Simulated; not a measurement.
# Sb4Re4La2, PBE0: a self-consistent calculation at fixed positions

Program: an electronic-structure code (development build), plane waves with its own PAW datasets. The cell is a known structure type with other elements put in, then strained and with its atoms displaced. It was generated, and needn't be a real material.

## Input

Lengths are in Å, energies in eV and positions fractional. Keys for the starting density, mixing and convergence are left out.

```yaml
crystal:
  lattice:
    - [-0.008412, 4.466918, -0.005862]
    - [4.529734, -0.008596, -0.013976]
    - [2.295368, 2.244037, -11.262733]
  atoms:
    - { symbol: Sb, position: [0.606205, 0.352041, 0.284808] }
    - { symbol: Sb, position: [0.377399, 0.642195, 0.713041] }
    - { symbol: Re, position: [0.9677, 0.713265, 0.573237] }
    - { symbol: Re, position: [0.041906, 0.293304, 0.422212] }
    - { symbol: Re, position: [0.45697, 0.218457, 0.574537] }
    - { symbol: Re, position: [0.541839, 0.789252, 0.419097] }
    - { symbol: La, position: [0.167863, 0.902385, 0.174364] }
    - { symbol: La, position: [0.837708, 0.089451, 0.828882] }
    - { symbol: Sb, position: [0.718415, 0.467181, 0.067876] }
    - { symbol: Sb, position: [0.278537, 0.527279, 0.931509] }
kpoints:
  mp_grid: { grid: [3, 3, 1], shift: [0, 0, 0] }
magnetization:
  spin_polarized: false
scf:
  occupations: { method: fermi_dirac }
hamiltonian:
  pseudopotentials: { kind: paw }
  xc: pbe0
basis:
  ecutwfc: 420
```

## Result

The hybrid ran on the mesh above. Its free energy and density were then corrected to a 4×4×2 mesh, by adding the change that a PBE run showed between the two meshes.

- Free energy: -81923.3137 eV per cell, -8192.3314 eV per atom (its zero depends on the PAW datasets)
- Valence electrons: 142
- k-points at the start of the run: 5
- Spin: not polarised

Electrons near each atom are the smooth valence density's integral over a sphere (radii in Å: Sb 1.40, Re 1.40, La 1.40). The spheres may overlap, only waves up to 11 Å⁻¹ are summed, and the values aren't ionic charges.

| Atom | Electrons |
|---|---|
| Sb 1 | 13.54 |
| Sb 2 | 13.50 |
| Re 3 | 13.43 |
| Re 4 | 13.45 |
| Re 5 | 13.45 |
| Re 6 | 13.47 |
| La 7 | 8.15 |
| La 8 | 8.14 |
| Sb 9 | 13.54 |
| Sb 10 | 13.53 |

Long-wave Fourier components of the smooth valence density, as its integral over the cell times exp(-iG·r), in electrons:

| h k l | d, Å | Re | Im |
|---|---|---|---|
| 0 0 1 | 11.253 | -21.8 | -0.96 |
| 0 0 2 | 5.626 | 13.5 | 0.92 |
| 0 1 1 | 4.446 | -24.2 | -0.61 |
| 0 1 0 | 4.435 | -26.2 | -0.36 |
| 1 0 1 | 4.384 | 17.0 | 2.19 |
| 1 0 0 | 4.379 | -14.6 | -1.79 |
| 0 1 2 | 3.888 | 1.16 | 0.12 |
| 0 1 -1 | 3.867 | 0.84 | 0.03 |
| 1 0 2 | 3.842 | 10.2 | 0.44 |
| 1 0 -1 | 3.833 | -11.8 | -0.17 |
| 0 0 3 | 3.751 | 3.10 | 0.38 |
| 0 1 3 | 3.203 | -11.4 | 0.25 |
| 1 -1 0 | 3.187 | -1.13 | 0.02 |
| 0 1 -2 | 3.183 | -13.4 | -0.74 |

This state isn't known to be the ground state.
